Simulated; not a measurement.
# Ru8, a composed functional: a self-consistent calculation at fixed positions

Program: an electronic-structure code (development build), plane waves with its own PAW datasets. The cell is disordered. It was generated, and needn't be a real material.

## Input

Lengths are in Å, energies in eV and positions fractional. Keys for the starting density, mixing and convergence are left out.

```yaml
crystal:
  lattice:
    - [5.313864, -0.204235, -0.347276]
    - [1.409528, 5.054196, -0.266326]
    - [0.079919, 0.127633, 4.509524]
  atoms:
    - { symbol: Ru, position: [0.610394, 0.829666, 0.271087] }
    - { symbol: Ru, position: [0.438201, 0.261914, 0.020185] }
    - { symbol: Ru, position: [0.084432, 0.927722, 0.003277] }
    - { symbol: Ru, position: [0.213346, 0.077976, 0.517932] }
    - { symbol: Ru, position: [0.036108, 0.505183, 0.2577] }
    - { symbol: Ru, position: [0.381072, 0.596276, 0.615293] }
    - { symbol: Ru, position: [0.836794, 0.62449, 0.749365] }
    - { symbol: Ru, position: [0.736143, 0.180098, 0.596359] }
kpoints:
  mp_grid: { grid: [4, 4, 4], shift: [0.0, 0.5, 0.5] }
magnetization:
  spin_polarized: false
scf:
  occupations: { method: fermi_dirac, width: 0.0569 }
  lower_state_search: "off"
hamiltonian:
  pseudopotentials: { kind: paw }
  xc:
    exchange: { pbe: { weight: 1.0, kappa: 0.991, mu: 0.1814 } }
    correlation: pbe
basis:
  ecutwfc: 420
```

## Result

- Free energy: -46819.7268 eV per cell, -5852.4658 eV per atom (its zero depends on the PAW datasets)
- Energy extrapolated to zero smearing: -46819.6582 eV per cell
- Valence electrons: 128
- k-points at the start of the run: 32
- Spin: not polarised

Electrons near each atom are the smooth valence density's integral over a sphere (radii in Å: Ru 1.40). The spheres may overlap, only waves up to 11 Å⁻¹ are summed, and the values aren't ionic charges.

| Atom | Electrons |
|---|---|
| Ru 1 | 15.41 |
| Ru 2 | 15.22 |
| Ru 3 | 15.22 |
| Ru 4 | 15.44 |
| Ru 5 | 15.48 |
| Ru 6 | 15.42 |
| Ru 7 | 15.39 |
| Ru 8 | 15.30 |

Long-wave Fourier components of the smooth valence density, as its integral over the cell times exp(-iG·r), in electrons:

| h k l | d, Å | Re | Im |
|---|---|---|---|
| 1 0 0 | 5.176 | 0.92 | -3.62 |
| 0 1 0 | 5.108 | 1.08 | 3.32 |
| 0 0 1 | 4.507 | -9.52 | 2.64 |
| 1 1 0 | 4.152 | -7.01 | 2.44 |
| 1 0 -1 | 3.478 | 9.78 | -2.16 |
| 0 1 -1 | 3.392 | -0.75 | 5.41 |
| 0 1 1 | 3.367 | 4.99 | -3.03 |
| 1 0 1 | 3.325 | -1.31 | -4.27 |
| 1 -1 0 | 3.274 | 3.94 | -9.89 |
| 1 1 -1 | 3.121 | -3.14 | -7.03 |
| 1 1 1 | 2.991 | -3.35 | 32.6 |
| 1 -1 -1 | 2.679 | -2.45 | -23.7 |
| 1 -1 1 | 2.619 | 18.5 | -12.4 |
| 2 0 0 | 2.588 | 0.15 | -2.72 |

This state isn't known to be the ground state.
